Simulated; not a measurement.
# Pb2Ti2O6, PBE +U: a self-consistent calculation at fixed positions

Program: an electronic-structure code (development build), plane waves with its own PAW datasets. The cell matches entry 2107529 of the Crystallography Open Database, at 0.977 times its volume per atom.

## Input

Lengths are in Å, energies in eV and positions fractional. Keys for the starting density, mixing and convergence are left out.

```yaml
crystal:
  lattice:
    - [3.93365712, 3.93365712, 0.0]
    - [0.0, 3.93365712, 3.93365712]
    - [3.93365712, 0.0, 3.93365712]
  atoms:
    - { symbol: Pb, position: [0.0, 0.0, 0.0] }
    - { symbol: Pb, position: [0.5, 0.5, 0.5] }
    - { symbol: Ti, position: [0.25, 0.25, 0.25] }
    - { symbol: Ti, position: [0.75, 0.75, 0.75] }
    - { symbol: O, position: [0.0, 0.5, 0.0] }
    - { symbol: O, position: [0.5, 0.0, 0.5] }
    - { symbol: O, position: [0.0, 0.0, 0.5] }
    - { symbol: O, position: [0.5, 0.5, 0.0] }
    - { symbol: O, position: [0.0, 0.5, 0.5] }
    - { symbol: O, position: [0.5, 0.0, 0.0] }
kpoints:
  mp_grid: { grid: [4, 4, 4], shift: [0.0, 0.0, 0.0] }
magnetization:
  spin_polarized: true
scf:
  occupations: { method: fermi_dirac }
hamiltonian:
  pseudopotentials: { kind: paw }
  xc: pbe
  hubbard:
    projectors: all-electron-ortho-atomic
    sites: [{ species: Ti, l: d, u: 2.84, j: 0.94 }]
basis:
  ecutwfc: 420
```

## Result

- Free energy: -32221.3461 eV per cell, -3222.1346 eV per atom (its zero depends on the PAW datasets)
- Energy extrapolated to zero smearing: -32221.3460 eV per cell
- Valence electrons: 88
- k-points at the start of the run: 8
- Spin: collinear, with every site's spin moment under 0.01 μB

Electrons near each atom are the smooth valence density's integral over a sphere (radii in Å: Pb 1.40, Ti 1.40, O 0.95). The spheres may overlap, only waves up to 11 Å⁻¹ are summed, and the values aren't ionic charges.

| Atom | Electrons |
|---|---|
| Pb 1 | 11.80 |
| Pb 2 | 11.80 |
| Ti 3 | 11.88 |
| Ti 4 | 11.88 |
| O 5 | 5.71 |
| O 6 | 5.71 |
| O 7 | 5.71 |
| O 8 | 5.71 |
| O 9 | 5.71 |
| O 10 | 5.71 |

Long-wave Fourier components of the smooth valence density, as its integral over the cell times exp(-iG·r), in electrons:

| h k l | d, Å | Re | Im |
|---|---|---|---|
| 1 0 1 | 3.934 | -8.66 | 0.00 |
| 1 1 0 | 3.934 | -8.66 | 0.00 |
| 0 1 1 | 3.934 | -8.66 | 0.00 |
| 0 1 -1 | 2.781 | 18.6 | 0.00 |
| 1 0 -1 | 2.781 | 18.6 | 0.00 |
| 1 1 2 | 2.781 | 18.6 | 0.00 |
| 1 2 1 | 2.781 | 18.6 | 0.00 |
| 1 -1 0 | 2.781 | 18.6 | 0.00 |
| 2 1 1 | 2.781 | 18.6 | 0.00 |
| 0 0 2 | 2.271 | 20.9 | 0.00 |
| 0 2 0 | 2.271 | 20.9 | 0.00 |
| 2 0 0 | 2.271 | 20.9 | 0.00 |
| 2 2 2 | 2.271 | 20.9 | 0.00 |
| 2 0 2 | 1.967 | 35.5 | 0.00 |

This state isn't known to be the ground state.
